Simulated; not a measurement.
# O6HfNa2H6, PBE: a self-consistent calculation at fixed positions

Program: an electronic-structure code (development build), plane waves with its own PAW datasets. The cell is a slab in vacuum. It was generated, and needn't be a real material.

## Input

Lengths are in Å, energies in eV and positions fractional. Keys for the starting density, mixing and convergence are left out.

```yaml
crystal:
  lattice:
    - [6.029047, 0.0, 0.0]
    - [2.931766, 5.125157, 0.0]
    - [0.0, 0.0, 12.229689]
  atoms:
    - { symbol: O, position: [0.582605, 0.838352, 0.340341] }
    - { symbol: O, position: [0.062071, 0.454778, 0.231606] }
    - { symbol: O, position: [0.685457, 0.955522, 0.111661] }
    - { symbol: O, position: [0.739646, 0.479773, 0.0544] }
    - { symbol: O, position: [0.299309, 0.824262, 0.167538] }
    - { symbol: O, position: [0.67809, 0.347448, 0.277186] }
    - { symbol: Hf, position: [0.678685, 0.650522, 0.192657] }
    - { symbol: Na, position: [0.108104, 0.108043, 0.328774] }
    - { symbol: Na, position: [0.235333, 0.222779, 0.057719] }
    - { symbol: H, position: [0.676132, 0.921338, 0.369402] }
    - { symbol: H, position: [0.166754, 0.563561, 0.251512] }
    - { symbol: H, position: [0.751368, 0.058962, 0.141792] }
    - { symbol: H, position: [0.649304, 0.385342, 0.027524] }
    - { symbol: H, position: [0.185959, 0.747151, 0.136647] }
    - { symbol: H, position: [0.582136, 0.234027, 0.24885] }
kpoints:
  mp_grid: { grid: [4, 4, 1], shift: [0.0, 0.0, 0.0] }
magnetization:
  spin_polarized: false
scf:
  occupations: { method: fermi_dirac }
  lower_state_search: "off"
hamiltonian:
  pseudopotentials: { kind: paw }
  xc: pbe
basis:
  ecutwfc: 420
```

## Result

- Free energy: -22200.7710 eV per cell, -1480.0514 eV per atom (its zero depends on the PAW datasets)
- Energy extrapolated to zero smearing: -22200.7710 eV per cell
- Valence electrons: 86
- k-points at the start of the run: 10
- Spin: not polarised

Electrons near each atom are the smooth valence density's integral over a sphere (radii in Å: O 0.95, Hf 1.40, Na 1.40, H 0.66). The spheres may overlap, only waves up to 11 Å⁻¹ are summed, and the values aren't ionic charges.

| Atom | Electrons |
|---|---|
| O 1 | 5.86 |
| O 2 | 5.76 |
| O 3 | 5.88 |
| O 4 | 5.89 |
| O 5 | 5.81 |
| O 6 | 5.73 |
| Hf 7 | 24.73 |
| Na 8 | 8.31 |
| Na 9 | 8.20 |
| H 10 | 1.03 |
| H 11 | 0.73 |
| H 12 | 1.10 |
| H 13 | 0.95 |
| H 14 | 0.84 |
| H 15 | 0.73 |

Long-wave Fourier components of the smooth valence density, as its integral over the cell times exp(-iG·r), in electrons:

| h k l | d, Å | Re | Im |
|---|---|---|---|
| 0 0 1 | 12.230 | 23.9 | -66.4 |
| 0 0 2 | 6.115 | -27.9 | -23.2 |
| 1 0 0 | 5.233 | -10.1 | 19.6 |
| 1 1 0 | 5.160 | -18.6 | -34.6 |
| 0 1 0 | 5.125 | -8.58 | 9.64 |
| 1 0 1 | 4.811 | 12.6 | 14.2 |
| 1 0 -1 | 4.811 | -21.7 | -1.82 |
| 1 1 1 | 4.754 | -35.8 | 5.98 |
| 1 1 -1 | 4.754 | 19.3 | -19.8 |
| 0 1 1 | 4.727 | 4.35 | 9.89 |
| 0 1 -1 | 4.727 | -20.2 | -5.85 |
| 0 0 3 | 4.077 | -6.30 | 3.40 |
| 1 0 2 | 3.976 | 13.1 | -4.71 |
| 1 0 -2 | 3.976 | -6.58 | -19.1 |

This state isn't known to be the ground state.
